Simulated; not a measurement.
# Ge3LaCo, RPBE: a self-consistent calculation at fixed positions

Program: an electronic-structure code (development build), plane waves with its own PAW datasets. The cell is strained, with displaced atoms. It was generated, and needn't be a real material.

## Input

Lengths are in Å, energies in eV and positions fractional. Keys for the starting density, mixing and convergence are left out.

```yaml
crystal:
  lattice:
    - [-0.012438, 4.353356, -0.011359]
    - [4.370801, -0.012438, 0.00022]
    - [2.178932, 2.183344, -4.917001]
  atoms:
    - { symbol: Ge, position: [0.775812, 0.760719, 0.468635] }
    - { symbol: La, position: [0.322143, 0.328993, 0.319777] }
    - { symbol: Ge, position: [0.588372, 0.08658, 0.829387] }
    - { symbol: Ge, position: [0.089872, 0.60558, 0.802508] }
    - { symbol: Co, position: [0.988206, 0.971171, 0.010314] }
kpoints:
  mp_grid: { grid: [5, 5, 4], shift: [0.5, 0.5, 0.5] }
magnetization:
  spin_polarized: false
scf:
  occupations: { method: methfessel_paxton, width: 0.0696 }
  lower_state_search: "off"
hamiltonian:
  pseudopotentials: { kind: paw }
  xc: rpbe
basis:
  ecutwfc: 420
```

## Result

- Free energy: -24295.5869 eV per cell, -4859.1174 eV per atom (its zero depends on the PAW datasets)
- Energy extrapolated to zero smearing: -24295.5871 eV per cell
- Valence electrons: 70
- k-points at the start of the run: 50
- Spin: not polarised

Electrons near each atom are the smooth valence density's integral over a sphere (radii in Å: Ge 1.40, La 1.40, Co 1.39). The spheres may overlap, only waves up to 11 Å⁻¹ are summed, and the values aren't ionic charges.

| Atom | Electrons |
|---|---|
| Ge 1 | 13.07 |
| La 2 | 8.30 |
| Ge 3 | 13.02 |
| Ge 4 | 13.04 |
| Co 5 | 17.08 |

Long-wave Fourier components of the smooth valence density, as the integral over the cell of the density times exp(-iG·r), in electrons:

| h k l | d, Å | Re | Im |
|---|---|---|---|
| 0 0 1 | 4.911 | 9.84 | 11.9 |
| 0 1 0 | 3.993 | 12.7 | 9.52 |
| 0 1 1 | 3.993 | 12.4 | -5.03 |
| 1 0 1 | 3.988 | 9.97 | -4.89 |
| 1 0 0 | 3.972 | 13.4 | 6.59 |
| 1 -1 0 | 3.093 | 7.10 | -2.99 |
| 1 1 1 | 3.076 | 6.82 | 3.03 |
| 1 0 2 | 2.623 | 9.75 | 8.23 |
| 1 -1 1 | 2.622 | -4.88 | -22.1 |
| 0 1 -1 | 2.621 | 14.6 | -6.38 |
| 0 1 2 | 2.620 | 13.7 | 9.91 |
| 1 -1 -1 | 2.613 | -6.09 | 20.6 |
| 1 1 2 | 2.611 | -5.17 | -19.0 |
| 1 0 -1 | 2.610 | 9.87 | -6.51 |

This state isn't known to be the ground state. Spin polarisation was switched off, and a magnetic state may lie much lower.
